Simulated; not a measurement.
# Bi4K4S16B4, PBE: a self-consistent calculation at fixed positions

Program: an electronic-structure code (development build), plane waves with its own PAW datasets. The cell is a slab in vacuum. It was generated, and needn't be a real material.

## Input

Lengths are in Å, energies in eV and positions fractional. Keys for the starting density, mixing and convergence are left out.

```yaml
crystal:
  lattice:
    - [8.179176, 0.0, 0.0]
    - [1.449863, -7.517468, 0.0]
    - [0.0, 0.0, 27.72994585]
  atoms:
    - { symbol: Bi, position: [0.969747, 0.252488, 0.34084396] }
    - { symbol: Bi, position: [0.28457, 0.215625, 0.55940335] }
    - { symbol: Bi, position: [0.153866, 0.710984, 0.33113425] }
    - { symbol: Bi, position: [0.45247, 0.660379, 0.53948156] }
    - { symbol: K, position: [0.952542, 0.623992, 0.48233844] }
    - { symbol: K, position: [0.201514, 0.571021, 0.69347218] }
    - { symbol: K, position: [0.554387, 0.253017, 0.4159872] }
    - { symbol: K, position: [0.81442, 0.209789, 0.61772141] }
    - { symbol: S, position: [0.814247, 0.513453, 0.37454955] }
    - { symbol: S, position: [0.128031, 0.462682, 0.58332433] }
    - { symbol: S, position: [0.316477, 0.484077, 0.30652783] }
    - { symbol: S, position: [0.670819, 0.376001, 0.51020262] }
    - { symbol: S, position: [0.222776, 0.246898, 0.45600706] }
    - { symbol: S, position: [0.511035, 0.198922, 0.65412566] }
    - { symbol: S, position: [0.258711, 0.638829, 0.43906915] }
    - { symbol: S, position: [0.591851, 0.553973, 0.65266323] }
    - { symbol: S, position: [0.80785, 0.038989, 0.32157811] }
    - { symbol: S, position: [0.068993, 0.986085, 0.53046713] }
    - { symbol: S, position: [0.529535, 0.881267, 0.47535991] }
    - { symbol: S, position: [0.858584, 0.840653, 0.67107189] }
    - { symbol: S, position: [0.41349, 0.900454, 0.36745149] }
    - { symbol: S, position: [0.697432, 0.870775, 0.57062316] }
    - { symbol: S, position: [0.921347, 0.005542, 0.420864] }
    - { symbol: S, position: [0.233126, 0.969218, 0.62885498] }
    - { symbol: B, position: [0.048918, 0.105546, 0.4718472] }
    - { symbol: B, position: [0.360558, 0.037331, 0.67909826] }
    - { symbol: B, position: [0.417048, 0.821837, 0.42886843] }
    - { symbol: B, position: [0.715903, 0.748838, 0.6352502] }
kpoints:
  mp_grid: { grid: [3, 3, 1], shift: [0.0, 0.5, 0.0] }
magnetization:
  spin_polarized: false
scf:
  occupations: { method: fermi_dirac }
  lower_state_search: "off"
hamiltonian:
  pseudopotentials: { kind: paw }
  xc: pbe
efield:
  axis: 3
  dipole_correction: true
basis:
  ecutwfc: 420
```

## Result

- Free energy: -70796.0681 eV per cell, -2528.4310 eV per atom (its zero depends on the PAW datasets)
- Energy extrapolated to zero smearing: -70795.7355 eV per cell
- Valence electrons: 204
- k-points at the start of the run: 5
- Spin: not polarised

Electrons near each atom are the smooth valence density's integral over a sphere (radii in Å: Bi 1.40, K 1.40, S 1.32, B 1.15). The spheres may overlap, only waves up to 11 Å⁻¹ are summed, and the values aren't ionic charges.

| Atom | Electrons |
|---|---|
| Bi 1 | 12.89 |
| Bi 2 | 12.90 |
| Bi 3 | 12.96 |
| Bi 4 | 12.60 |
| K 5 | 7.86 |
| K 6 | 7.79 |
| K 7 | 7.85 |
| K 8 | 7.88 |
| S 9 | 5.24 |
| S 10 | 5.48 |
| S 11 | 5.52 |
| S 12 | 5.12 |
| S 13 | 5.24 |
| S 14 | 5.18 |
| S 15 | 5.19 |
| S 16 | 5.20 |
| S 17 | 5.20 |
| S 18 | 5.35 |
| S 19 | 5.58 |
| S 20 | 5.38 |
| S 21 | 5.35 |
| S 22 | 5.20 |
| S 23 | 5.19 |
| S 24 | 5.31 |
| B 25 | 2.81 |
| B 26 | 2.50 |
| B 27 | 3.23 |
| B 28 | 2.90 |

Long-wave Fourier components of the smooth valence density, as its integral over the cell times exp(-iG·r), in electrons:

| h k l | d, Å | Re | Im |
|---|---|---|---|
| 0 0 1 | 27.730 | -150 | -5.24 |
| 0 0 2 | 13.865 | 38.4 | 1.63 |
| 0 0 3 | 9.243 | 34.1 | 9.32 |
| 1 0 0 | 8.031 | 4.14 | -20.8 |
| 1 0 1 | 7.714 | 0.12 | -3.70 |
| 1 0 -1 | 7.714 | 4.73 | 32.1 |
| 0 1 0 | 7.518 | -3.54 | -0.55 |
| 0 1 1 | 7.256 | -0.95 | 3.47 |
| 0 1 -1 | 7.256 | 1.88 | 0.59 |
| 1 0 2 | 6.949 | -13.5 | 16.3 |
| 1 0 -2 | 6.949 | -15.3 | -23.1 |
| 0 0 4 | 6.933 | -27.5 | -17.5 |
| 0 1 2 | 6.609 | 2.13 | -4.52 |
| 0 1 -2 | 6.609 | 4.24 | -0.87 |

This state isn't known to be the ground state.
